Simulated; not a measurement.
# Sc4Rh6Ge4, r2SCAN: a self-consistent calculation at fixed positions

Program: an electronic-structure code (development build), plane waves with its own PAW datasets. The cell is a known structure type with other elements put in, then strained and with its atoms displaced. It was generated, and needn't be a real material.

## Input

Lengths are in Å, energies in eV and positions fractional. Keys for the starting density, mixing and convergence are left out.

```yaml
crystal:
  lattice:
    - [6.420976, 0.140754, -0.283837]
    - [0.192444, 8.276899, 0.184877]
    - [-0.180277, 0.085884, 4.057593]
  atoms:
    - { symbol: Sc, position: [0.399835, 0.17836, 0.987475] }
    - { symbol: Sc, position: [0.605248, 0.832285, 0.000593] }
    - { symbol: Sc, position: [0.892217, 0.335081, 0.989159] }
    - { symbol: Sc, position: [0.121059, 0.665048, 0.006298] }
    - { symbol: Rh, position: [0.188892, 0.41896, 0.507452] }
    - { symbol: Rh, position: [0.808005, 0.58155, 0.494843] }
    - { symbol: Rh, position: [0.694471, 0.082699, 0.504081] }
    - { symbol: Rh, position: [0.313587, 0.913248, 0.493189] }
    - { symbol: Rh, position: [0.998358, 0.009248, 0.004654] }
    - { symbol: Rh, position: [0.500199, 0.499973, 0.017448] }
    - { symbol: Ge, position: [0.075792, 0.152072, 0.506473] }
    - { symbol: Ge, position: [0.933594, 0.849156, 0.494325] }
    - { symbol: Ge, position: [0.573201, 0.342997, 0.491404] }
    - { symbol: Ge, position: [0.4197, 0.648721, 0.485569] }
kpoints:
  mp_grid: { grid: [3, 2, 5], shift: [0.5, 0.0, 0.0] }
magnetization:
  spin_polarized: false
scf:
  occupations: { method: cold, width: 0.0382 }
  lower_state_search: "off"
hamiltonian:
  pseudopotentials: { kind: paw }
  xc: r2scan
basis:
  ecutwfc: 500
```

## Result

- Free energy: -64276.2250 eV per cell, -4591.1589 eV per atom (its zero depends on the PAW datasets)
- Energy extrapolated to zero smearing: -64276.2259 eV per cell
- Valence electrons: 202
- k-points at the start of the run: 16
- Spin: not polarised

Electrons near each atom are the smooth valence density's integral over a sphere (radii in Å: Sc 1.40, Rh 1.40, Ge 1.40). The spheres may overlap, only waves up to 11 Å⁻¹ are summed, and the values aren't ionic charges.

| Atom | Electrons |
|---|---|
| Sc 1 | 9.64 |
| Sc 2 | 9.57 |
| Sc 3 | 9.65 |
| Sc 4 | 9.67 |
| Rh 5 | 16.58 |
| Rh 6 | 16.52 |
| Rh 7 | 16.63 |
| Rh 8 | 16.60 |
| Rh 9 | 16.65 |
| Rh 10 | 16.75 |
| Ge 11 | 13.70 |
| Ge 12 | 13.63 |
| Ge 13 | 13.83 |
| Ge 14 | 13.82 |

Long-wave Fourier components of the smooth valence density, as its integral over the cell times exp(-iG·r), in electrons:

| h k l | d, Å | Re | Im |
|---|---|---|---|
| 0 1 0 | 8.264 | -1.06 | -1.30 |
| 1 0 0 | 6.396 | -0.49 | -0.97 |
| 1 1 0 | 5.180 | 23.9 | 0.61 |
| 1 -1 0 | 4.945 | 20.1 | 2.03 |
| 0 2 0 | 4.132 | 21.3 | -1.00 |
| 0 0 1 | 4.042 | -39.7 | -2.61 |
| 0 1 1 | 3.700 | 2.59 | 0.88 |
| 0 1 -1 | 3.566 | -3.57 | -2.54 |
| 1 0 -1 | 3.565 | -1.09 | -1.78 |
| 1 2 0 | 3.550 | 7.81 | -0.15 |
| 1 -2 0 | 3.397 | -4.02 | 2.58 |
| 1 -1 -1 | 3.291 | 8.06 | 2.78 |
| 1 0 1 | 3.286 | -0.80 | 2.70 |
| 1 1 -1 | 3.257 | 6.29 | 2.89 |

This state isn't known to be the ground state.
